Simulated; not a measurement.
# Fe3Si, r2SCAN: a self-consistent calculation at fixed positions

Program: an electronic-structure code (development build), plane waves with its own PAW datasets. The cell is strained, with displaced atoms. It was generated, and needn't be a real material.

## Input

Lengths are in Å, energies in eV and positions fractional. Keys for the starting density, mixing and convergence are left out.

```yaml
crystal:
  lattice:
    - [0.040932, 2.970718, 2.909968]
    - [2.844587, 0.090982, 2.859917]
    - [2.838456, 2.914537, 0.097113]
  atoms:
    - { symbol: Fe, position: [0.594238, 0.484245, 0.491112] }
    - { symbol: Fe, position: [0.383519, 0.125503, 0.26223] }
    - { symbol: Fe, position: [0.775871, 0.71576, 0.770164] }
    - { symbol: Si, position: [0.063529, 0.016668, 0.972253] }
kpoints:
  mp_grid: { grid: [5, 6, 6], shift: [0.5, 0.0, 0.5] }
magnetization:
  spin_polarized: false
scf:
  occupations: { method: fermi_dirac }
  lower_state_search: "off"
hamiltonian:
  pseudopotentials: { kind: paw }
  xc: r2scan
basis:
  ecutwfc: 500
```

## Result

- Free energy: -14094.4223 eV per cell, -3523.6056 eV per atom (its zero depends on the PAW datasets)
- Energy extrapolated to zero smearing: -14094.2929 eV per cell
- Valence electrons: 52
- k-points at the start of the run: 90
- Spin: not polarised

Electrons near each atom are the smooth valence density's integral over a sphere (radii in Å: Fe 1.40, Si 1.40). The spheres may overlap, only waves up to 11 Å⁻¹ are summed, and the values aren't ionic charges.

| Atom | Electrons |
|---|---|
| Fe 1 | 16.21 |
| Fe 2 | 16.35 |
| Fe 3 | 16.19 |
| Si 4 | 3.84 |

Long-wave Fourier components of the smooth valence density, as its integral over the cell times exp(-iG·r), in electrons:

| h k l | d, Å | Re | Im |
|---|---|---|---|
| 1 1 1 | 3.379 | -8.94 | 4.62 |
| 1 0 0 | 3.315 | -15.9 | 10.1 |
| 0 1 0 | 3.241 | -4.68 | 1.88 |
| 0 0 1 | 3.230 | -10.0 | -0.48 |
| 1 0 1 | 2.894 | -7.01 | 6.21 |
| 1 1 0 | 2.833 | -11.6 | -5.73 |
| 0 1 1 | 2.821 | -7.62 | -6.43 |
| 2 1 1 | 2.079 | 17.8 | -16.7 |
| 1 1 2 | 2.032 | 24.5 | -6.63 |
| 1 2 1 | 2.015 | 23.0 | 3.47 |
| 1 -1 0 | 2.008 | 13.8 | -16.8 |
| 1 0 -1 | 1.983 | 20.8 | -11.0 |
| 0 1 -1 | 1.975 | 21.4 | 9.36 |
| 2 1 2 | 1.771 | -8.04 | 9.43 |

This state isn't known to be the ground state.
